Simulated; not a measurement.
# SnF2N2H4, a composed functional: a self-consistent calculation at fixed positions

Program: an electronic-structure code (development build), plane waves with its own PAW datasets. The cell is a slab in vacuum. It was generated, and needn't be a real material.

## Input

Lengths are in Å, energies in eV and positions fractional. Keys for the starting density, mixing and convergence are left out.

```yaml
crystal:
  lattice:
    - [5.104227, 0.0, 0.0]
    - [-1.47218, 5.674767, 0.0]
    - [0.0, 0.0, 11.218195]
  atoms:
    - { symbol: Sn, position: [0.977771, 0.855428, 0.259399] }
    - { symbol: F, position: [0.227492, 0.630851, 0.226616] }
    - { symbol: F, position: [0.74812, 0.235422, 0.017652] }
    - { symbol: "N", position: [0.222037, 0.12706, 0.152451] }
    - { symbol: "N", position: [0.765971, 0.738898, 0.089901] }
    - { symbol: H, position: [0.418034, 0.130156, 0.155842] }
    - { symbol: H, position: [0.555695, 0.725557, 0.093526] }
    - { symbol: H, position: [0.203143, 0.302396, 0.179017] }
    - { symbol: H, position: [0.777599, 0.562045, 0.064528] }
kpoints:
  mp_grid: { grid: [4, 3, 1], shift: [0.5, 0.0, 0.0] }
magnetization:
  spin_polarized: false
scf:
  occupations: { method: fermi_dirac }
  lower_state_search: "off"
hamiltonian:
  pseudopotentials: { kind: paw }
  xc: { exchange: r2scan, correlation: pbesol }
basis:
  ecutwfc: 500
```

## Result

- Free energy: -8502.9036 eV per cell, -944.7671 eV per atom (its zero depends on the PAW datasets)
- Energy extrapolated to zero smearing: -8502.8327 eV per cell
- Valence electrons: 42
- k-points at the start of the run: 6
- Spin: not polarised

Electrons near each atom are the smooth valence density's integral over a sphere (radii in Å: Sn 1.40, F 0.96, N 1.02, H 0.66). The spheres may overlap, only waves up to 11 Å⁻¹ are summed, and the values aren't ionic charges.

| Atom | Electrons |
|---|---|
| Sn 1 | 12.16 |
| F 2 | 6.72 |
| F 3 | 6.54 |
| N 4 | 5.11 |
| N 5 | 5.00 |
| H 6 | 1.00 |
| H 7 | 0.89 |
| H 8 | 0.81 |
| H 9 | 0.82 |

Long-wave Fourier components of the smooth valence density, as its integral over the cell times exp(-iG·r), in electrons:

| h k l | d, Å | Re | Im |
|---|---|---|---|
| 0 0 1 | 11.218 | 16.9 | -29.8 |
| 0 1 0 | 5.675 | 5.47 | 8.16 |
| 0 0 2 | 5.609 | -10.7 | -13.0 |
| 0 1 1 | 5.064 | 12.5 | -8.85 |
| 0 1 -1 | 5.064 | -11.3 | 0.37 |
| 1 0 0 | 4.941 | 11.9 | 1.54 |
| 1 0 1 | 4.522 | -6.19 | -4.50 |
| 1 0 -1 | 4.522 | 5.44 | 18.3 |
| 1 -1 0 | 4.299 | 4.46 | -6.34 |
| 1 -1 1 | 4.014 | -7.08 | -7.83 |
| 1 -1 -1 | 4.014 | 4.17 | 6.18 |
| 0 1 2 | 3.989 | -3.07 | -14.8 |
| 0 1 -2 | 3.989 | -2.71 | -14.1 |
| 0 0 3 | 3.739 | -0.61 | 6.68 |

This state isn't known to be the ground state.
